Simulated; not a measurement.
# Ba2CaTeO6, r2SCAN: a self-consistent calculation at fixed positions

Program: an electronic-structure code (development build), plane waves with its own PAW datasets. The cell is strained, with displaced atoms. It was generated, and needn't be a real material.

## Input

Lengths are in Å, energies in eV and positions fractional. Keys for the starting density, mixing and convergence are left out.

```yaml
crystal:
  lattice:
    - [-0.022092, 4.248706, 4.193232]
    - [4.238103, -0.038231, 4.20937]
    - [4.140793, 4.167534, 0.059079]
  atoms:
    - { symbol: Ba, position: [0.259226, 0.240204, 0.25025] }
    - { symbol: Ba, position: [0.734089, 0.749301, 0.753637] }
    - { symbol: Ca, position: [0.999089, 0.004958, 0.997483] }
    - { symbol: Te, position: [0.494552, 0.507788, 0.493529] }
    - { symbol: O, position: [0.73801, 0.258889, 0.27584] }
    - { symbol: O, position: [0.27465, 0.722035, 0.280942] }
    - { symbol: O, position: [0.261076, 0.739567, 0.740385] }
    - { symbol: O, position: [0.734113, 0.272054, 0.724057] }
    - { symbol: O, position: [0.2707, 0.281398, 0.725242] }
    - { symbol: O, position: [0.73874, 0.736252, 0.259631] }
kpoints:
  mp_grid: { grid: [4, 4, 4], shift: [0.5, 0.0, 0.0] }
magnetization:
  spin_polarized: false
scf:
  occupations: { method: fermi_dirac }
  lower_state_search: "off"
hamiltonian:
  pseudopotentials: { kind: paw }
  xc: r2scan
basis:
  ecutwfc: 500
```

## Result

- Free energy: -24167.2031 eV per cell, -2416.7203 eV per atom (its zero depends on the PAW datasets)
- Energy extrapolated to zero smearing: -24167.2031 eV per cell
- Valence electrons: 82
- k-points at the start of the run: 32
- Spin: not polarised

Electrons near each atom are the smooth valence density's integral over a sphere (radii in Å: Ba 1.40, Ca 1.40, Te 1.40, O 0.95). The spheres may overlap, only waves up to 11 Å⁻¹ are summed, and the values aren't ionic charges.

| Atom | Electrons |
|---|---|
| Ba 1 | 7.35 |
| Ba 2 | 7.35 |
| Ca 3 | 8.79 |
| Te 4 | 15.32 |
| O 5 | 5.75 |
| O 6 | 5.83 |
| O 7 | 5.74 |
| O 8 | 5.73 |
| O 9 | 5.81 |
| O 10 | 5.75 |

Long-wave Fourier components of the smooth valence density, as its integral over the cell times exp(-iG·r), in electrons:

| h k l | d, Å | Re | Im |
|---|---|---|---|
| 0 1 0 | 4.907 | -8.27 | 0.40 |
| 1 0 0 | 4.881 | -8.96 | -0.28 |
| 1 1 1 | 4.849 | -8.36 | -0.18 |
| 0 0 1 | 4.758 | -8.82 | -0.30 |
| 1 0 1 | 4.226 | 18.7 | 1.03 |
| 0 1 1 | 4.199 | 18.3 | 0.00 |
| 1 1 0 | 4.171 | 18.5 | -0.07 |
| 1 -1 0 | 3.022 | 12.9 | 1.56 |
| 1 2 1 | 2.986 | 12.8 | 1.18 |
| 2 1 1 | 2.984 | 12.9 | 1.64 |
| 0 1 -1 | 2.953 | 12.9 | 0.34 |
| 1 1 2 | 2.937 | 12.7 | 2.09 |
| 1 0 -1 | 2.933 | 12.3 | 0.20 |
| 2 0 1 | 2.567 | 0.12 | -0.94 |

This state isn't known to be the ground state.
